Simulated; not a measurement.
# O2, a composed functional: a self-consistent calculation at fixed positions

Program: an electronic-structure code (development build), plane waves with its own PAW datasets. The cell is a crystal's, with a point defect. It was generated, and needn't be a real material.

## Input

Lengths are in Å, energies in eV and positions fractional. Keys for the starting density, mixing and convergence are left out.

```yaml
crystal:
  lattice:
    - [0.008172, 2.684697, 2.681726]
    - [2.699117, -0.005735, 2.695632]
    - [2.696943, 2.69643, -0.003561]
  atoms:
    - { symbol: O, position: [0.263779, 0.240962, 0.248906] }
    - { symbol: O, position: [0.746655, 0.752767, 0.759274] }
kpoints:
  mp_grid: { grid: [6, 6, 6], shift: [0.0, 0.5, 0.5] }
magnetization:
  spin_polarized: false
scf:
  occupations: { method: fermi_dirac }
  lower_state_search: "off"
hamiltonian:
  pseudopotentials: { kind: paw }
  xc: { exchange: { rpbe: 0.12, b88: 0.88 }, correlation: pbe }
basis:
  ecutwfc: 420
```

## Result

- Free energy: -1125.6481 eV per cell, -562.8241 eV per atom (its zero depends on the PAW datasets)
- Energy extrapolated to zero smearing: -1125.5738 eV per cell
- Valence electrons: 12
- k-points at the start of the run: 108
- Spin: not polarised

Electrons near each atom are the smooth valence density's integral over a sphere (radii in Å: O 0.95). The spheres may overlap, only waves up to 11 Å⁻¹ are summed, and the values aren't ionic charges.

| Atom | Electrons |
|---|---|
| O 1 | 4.97 |
| O 2 | 4.97 |

Long-wave Fourier components of the smooth valence density, as its integral over the cell times exp(-iG·r), in electrons:

| h k l | d, Å | Re | Im |
|---|---|---|---|
| 0 1 0 | 3.118 | 0.32 | 0.01 |
| 0 0 1 | 3.114 | 0.28 | -0.01 |
| 1 1 1 | 3.109 | -0.14 | 0.01 |
| 1 0 0 | 3.096 | -0.46 | 0.01 |
| 0 1 1 | 2.694 | -7.64 | 0.05 |
| 1 0 1 | 2.693 | -7.63 | 0.45 |
| 1 1 0 | 2.690 | -7.64 | 0.10 |
| 0 1 -1 | 1.910 | 5.23 | 0.24 |
| 1 2 1 | 1.907 | 5.22 | -0.10 |
| 1 1 2 | 1.907 | 5.21 | -0.34 |
| 1 -1 0 | 1.903 | 5.18 | -0.27 |
| 1 0 -1 | 1.900 | 5.18 | -0.04 |
| 2 1 1 | 1.897 | 5.17 | -0.37 |
| 1 0 2 | 1.627 | -0.05 | 0.00 |

This state isn't known to be the ground state.
